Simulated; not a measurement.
# ErI4, PBEsol: a self-consistent calculation at fixed positions

Program: an electronic-structure code (development build), plane waves with its own PAW datasets. The system is an isolated atom, molecule or cluster in a periodic box.

## Input

Lengths are in Å, energies in eV and positions fractional. Keys for the starting density, mixing and convergence are left out.

```yaml
crystal:
  lattice:
    - [18.16001, 0.0, 0.0]
    - [0.0, 18.16001, 0.0]
    - [0.0, 0.0, 18.16001]
  atoms:
    - { symbol: Er, position: [0.5, 0.5, 0.5], spin: 3 }
    - { symbol: I, position: [0.680983874, 0.5, 0.5] }
    - { symbol: I, position: [0.5, 0.680983874, 0.5] }
    - { symbol: I, position: [0.319016126, 0.5, 0.5] }
    - { symbol: I, position: [0.5, 0.319016126, 0.5] }
kpoints:
  mp_grid: { grid: [1, 1, 1], shift: [0.0, 0.0, 0.0] }
magnetization:
  spin_polarized: true
scf:
  occupations: { method: fermi_dirac }
hamiltonian:
  pseudopotentials: { kind: paw }
  xc: pbesol
basis:
  ecutwfc: 420
```

## Result

- Free energy: -41703.7579 eV per cell, -8340.7516 eV per atom (its zero depends on the PAW datasets)
- Energy extrapolated to zero smearing: -41703.5430 eV per cell
- Valence electrons: 90
- k-points at the start of the run: 1 (the crystal's symmetry wasn't imposed)
- Spin: collinear
- Total spin moment of the cell: about 3.7 μB

Electrons near each atom are the smooth valence density's integral over a sphere (radii in Å: Er 1.40, I 1.40). The spheres may overlap, only waves up to 11 Å⁻¹ are summed, and the values aren't ionic charges. The spin moments are the program's own, from other spheres that don't overlap.

| Atom | Electrons | Spin moment, μB |
|---|---|---|
| Er 1 | 19.65 | 2.45 |
| I 2 | 14.99 | 0.23 |
| I 3 | 14.99 | 0.23 |
| I 4 | 14.99 | 0.23 |
| I 5 | 14.99 | 0.23 |

Long-wave Fourier components of the smooth valence density, as its integral over the cell times exp(-iG·r), in electrons:

| h k l | d, Å | Re | Im |
|---|---|---|---|
| 0 0 1 | 18.160 | -88.5 | 0.00 |
| 0 1 0 | 18.160 | -69.0 | 0.00 |
| 1 0 0 | 18.160 | -69.0 | 0.00 |
| 0 1 1 | 12.841 | 67.9 | 0.00 |
| 0 1 -1 | 12.841 | 67.9 | 0.00 |
| 1 0 1 | 12.841 | 67.9 | 0.00 |
| 1 0 -1 | 12.841 | 67.9 | 0.00 |
| 1 1 0 | 12.841 | 48.7 | 0.00 |
| 1 -1 0 | 12.841 | 48.7 | 0.00 |
| 1 1 1 | 10.485 | -47.9 | 0.00 |
| 1 1 -1 | 10.485 | -47.9 | 0.00 |
| 1 -1 1 | 10.485 | -47.9 | 0.00 |
| 1 -1 -1 | 10.485 | -47.9 | 0.00 |
| 0 0 2 | 9.080 | 84.3 | 0.00 |

This state isn't known to be the ground state.
